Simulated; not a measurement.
# P4Nb5Pd4, PBE: a self-consistent calculation at fixed positions

Program: an electronic-structure code (development build), plane waves with its own PAW datasets. The cell is a known structure type with other elements put in, then strained and with its atoms displaced. It was generated, and needn't be a real material.

## Input

Lengths are in Å, energies in eV and positions fractional. Keys for the starting density, mixing and convergence are left out.

```yaml
crystal:
  lattice:
    - [0.017095, -0.011364, 3.745242]
    - [5.199161, -5.20161, 1.911874]
    - [5.068186, 5.087731, -1.864717]
  atoms:
    - { symbol: P, position: [0.362197, 0.797368, 0.298944] }
    - { symbol: P, position: [0.019966, 0.735465, 0.845042] }
    - { symbol: P, position: [0.761078, 0.16137, 0.641462] }
    - { symbol: P, position: [0.898915, 0.321535, 0.180332] }
    - { symbol: Nb, position: [0.387375, 0.954402, 0.695049] }
    - { symbol: Nb, position: [0.28487, 0.323035, 0.932965] }
    - { symbol: Nb, position: [0.62945, 0.062013, 0.295826] }
    - { symbol: Nb, position: [0.695301, 0.671477, 0.042984] }
    - { symbol: Pd, position: [0.051985, 0.291828, 0.535909] }
    - { symbol: Pd, position: [0.396193, 0.455753, 0.284755] }
    - { symbol: Pd, position: [0.911689, 0.673649, 0.500887] }
    - { symbol: Pd, position: [0.611972, 0.474419, 0.693132] }
    - { symbol: Nb, position: [0.060964, 0.008668, 0.021511] }
kpoints:
  mp_grid: { grid: [5, 3, 3], shift: [0.0, 0.5, 0.5] }
magnetization:
  spin_polarized: false
scf:
  occupations: { method: fermi_dirac }
  lower_state_search: "off"
hamiltonian:
  pseudopotentials: { kind: paw }
  xc: pbe
basis:
  ecutwfc: 420
```

## Result

- Free energy: -53680.4690 eV per cell, -4129.2668 eV per atom (its zero depends on the PAW datasets)
- Energy extrapolated to zero smearing: -53680.3610 eV per cell
- Valence electrons: 157
- k-points at the start of the run: 23
- Spin: not polarised

Electrons near each atom are the smooth valence density's integral over a sphere (radii in Å: P 1.39, Nb 1.40, Pd 1.40). The spheres may overlap, only waves up to 11 Å⁻¹ are summed, and the values aren't ionic charges.

| Atom | Electrons |
|---|---|
| P 1 | 5.04 |
| P 2 | 5.19 |
| P 3 | 5.95 |
| P 4 | 5.36 |
| Nb 5 | 11.45 |
| Nb 6 | 11.37 |
| Nb 7 | 11.46 |
| Nb 8 | 11.54 |
| Pd 9 | 18.12 |
| Pd 10 | 17.80 |
| Pd 11 | 17.50 |
| Pd 12 | 17.69 |
| Nb 13 | 11.67 |

Long-wave Fourier components of the smooth valence density, as its integral over the cell times exp(-iG·r), in electrons:

| h k l | d, Å | Re | Im |
|---|---|---|---|
| 0 1 0 | 7.344 | -20.5 | -9.59 |
| 0 0 1 | 7.183 | -16.1 | 1.99 |
| 0 1 -1 | 5.138 | 11.7 | 4.91 |
| 0 1 1 | 5.133 | 13.4 | 3.00 |
| 0 2 0 | 3.672 | 9.11 | 5.07 |
| 0 0 2 | 3.592 | 5.44 | -10.6 |
| 1 1 0 | 3.529 | -7.15 | -4.92 |
| 1 1 -1 | 3.525 | -11.5 | 2.05 |
| 1 0 0 | 3.512 | -2.54 | 2.32 |
| 1 0 -1 | 3.508 | -6.48 | -11.3 |
| 0 2 -1 | 3.271 | 13.4 | 3.59 |
| 0 2 1 | 3.268 | -0.87 | -0.80 |
| 0 1 -2 | 3.228 | 2.36 | 4.76 |
| 0 1 2 | 3.225 | 1.79 | 6.36 |

This state isn't known to be the ground state.
